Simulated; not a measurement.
# BaMgRb2Ge2, PBE: a self-consistent calculation at fixed positions

Program: an electronic-structure code (development build), plane waves with its own PAW datasets. The cell is a crystal's, with a point defect. It was generated, and needn't be a real material.

## Input

Lengths are in Å, energies in eV and positions fractional. Keys for the starting density, mixing and convergence are left out.

```yaml
crystal:
  lattice:
    - [5.243882, -0.009217, -0.086824]
    - [-2.629923, 4.630498, 0.018769]
    - [-0.15889, -3.137741, 10.15582]
  atoms:
    - { symbol: Ba, position: [0.004752, 0.99737, 0.998757] }
    - { symbol: Mg, position: [0.866102, 0.729821, 0.593068] }
    - { symbol: Rb, position: [0.42626, 0.862007, 0.293687] }
    - { symbol: Rb, position: [0.57419, 0.147695, 0.709375] }
    - { symbol: Ge, position: [0.745797, 0.509919, 0.271802] }
    - { symbol: Ge, position: [0.256709, 0.486842, 0.726928] }
kpoints:
  mp_grid: { grid: [4, 4, 2], shift: [0.0, 0.5, 0.0] }
magnetization:
  spin_polarized: false
scf:
  occupations: { method: fermi_dirac }
  lower_state_search: "off"
hamiltonian:
  pseudopotentials: { kind: paw }
  xc: pbe
basis:
  ecutwfc: 420
```

## Result

- Free energy: -22995.6308 eV per cell, -3832.6051 eV per atom (its zero depends on the PAW datasets)
- Energy extrapolated to zero smearing: -22995.5401 eV per cell
- Valence electrons: 66
- k-points at the start of the run: 16
- Spin: not polarised

Electrons near each atom are the smooth valence density's integral over a sphere (radii in Å: Ba 1.40, Mg 1.40, Rb 1.40, Ge 1.40). The spheres may overlap, only waves up to 11 Å⁻¹ are summed, and the values aren't ionic charges.

| Atom | Electrons |
|---|---|
| Ba 1 | 7.27 |
| Mg 2 | 8.71 |
| Rb 3 | 7.53 |
| Rb 4 | 7.58 |
| Ge 5 | 12.63 |
| Ge 6 | 12.66 |

Long-wave Fourier components of the smooth valence density, as its integral over the cell times exp(-iG·r), in electrons:

| h k l | d, Å | Re | Im |
|---|---|---|---|
| 0 0 1 | 10.135 | -7.28 | 5.40 |
| 0 0 2 | 5.067 | -25.0 | -7.68 |
| 0 1 -1 | 4.580 | 1.72 | -5.90 |
| 1 -1 0 | 4.533 | 2.77 | -6.77 |
| 1 0 0 | 4.481 | -0.30 | 5.88 |
| 0 1 0 | 4.412 | -11.2 | 7.71 |
| 1 0 -1 | 4.403 | -10.5 | -7.93 |
| 1 -1 1 | 4.347 | -11.1 | 8.29 |
| 0 1 -2 | 3.970 | 17.6 | 2.15 |
| 1 -1 -1 | 3.956 | 17.1 | 1.23 |
| 1 0 1 | 3.849 | 17.0 | -2.08 |
| 1 0 -2 | 3.705 | 13.7 | 6.68 |
| 0 1 1 | 3.663 | 11.7 | -6.86 |
| 1 -1 2 | 3.612 | 10.6 | -6.90 |

This state isn't known to be the ground state.
